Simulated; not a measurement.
# S4ZnFe2, HSE06: a self-consistent calculation at fixed positions

Program: an electronic-structure code (development build), plane waves with its own PAW datasets. The cell is a known structure type with other elements put in, at an estimated volume. It was generated, and needn't be a real material.

## Input

Lengths are in Å, energies in eV and positions fractional. Keys for the starting density, mixing and convergence are left out.

```yaml
crystal:
  lattice:
    - [3.592943, 0.0, 0.0]
    - [-1.796472, 3.111582, 0.0]
    - [-1.796472, 1.037194, 11.528523]
  atoms:
    - { symbol: S, position: [0.459, 0.541, 0.377] }
    - { symbol: S, position: [0.294, 0.706, 0.882] }
    - { symbol: S, position: [0.872, 0.128, 0.616] }
    - { symbol: S, position: [0.04, 0.96, 0.12] }
    - { symbol: Zn, position: [0.396, 0.604, 0.188] }
    - { symbol: Fe, position: [0.166, 0.834, 0.498] }
    - { symbol: Fe, position: [0.937, 0.063, 0.811] }
kpoints:
  mp_grid: { grid: [4, 4, 1], shift: [0, 0, 0] }
magnetization:
  spin_polarized: false
scf:
  occupations: { method: fermi_dirac }
hamiltonian:
  pseudopotentials: { kind: paw }
  xc: hse06
basis:
  ecutwfc: 420
```

## Result

The hybrid ran on the mesh above. Its free energy and density were then corrected to a 6×6×2 mesh, by adding the change that a PBE run showed between the two meshes.

- Free energy: -15886.2522 eV per cell, -2269.4646 eV per atom (its zero depends on the PAW datasets)
- Valence electrons: 68
- k-points at the start of the run: 7
- Spin: not polarised

Electrons near each atom are the smooth valence density's integral over a sphere (radii in Å: S 1.32, Zn 1.40, Fe 1.40). The spheres may overlap, only waves up to 11 Å⁻¹ are summed, and the values aren't ionic charges.

| Atom | Electrons |
|---|---|
| S 1 | 5.34 |
| S 2 | 5.41 |
| S 3 | 5.32 |
| S 4 | 5.48 |
| Zn 5 | 11.91 |
| Fe 6 | 15.41 |
| Fe 7 | 15.87 |

Long-wave Fourier components of the smooth valence density, as its integral over the cell times exp(-iG·r), in electrons:

| h k l | d, Å | Re | Im |
|---|---|---|---|
| 0 0 1 | 11.528 | -5.32 | 3.18 |
| 0 0 2 | 5.764 | -2.15 | 2.73 |
| 0 0 3 | 3.843 | -33.0 | -1.76 |
| 1 0 0 | 3.099 | 10.9 | -12.9 |
| 1 -1 -1 | 3.099 | 10.9 | 12.9 |
| 0 1 0 | 3.099 | 10.9 | 12.9 |
| 1 0 -1 | 3.062 | 6.98 | -10.4 |
| 1 -1 0 | 3.062 | 6.97 | 10.4 |
| 0 1 1 | 3.062 | 6.98 | 10.4 |
| 1 0 1 | 2.928 | -11.8 | 22.6 |
| 1 -1 -2 | 2.928 | -11.8 | -22.6 |
| 0 1 -1 | 2.928 | -11.8 | -22.6 |
| 0 0 4 | 2.882 | 2.08 | -2.66 |
| 1 0 -2 | 2.838 | 5.33 | -14.0 |

This state isn't known to be the ground state.
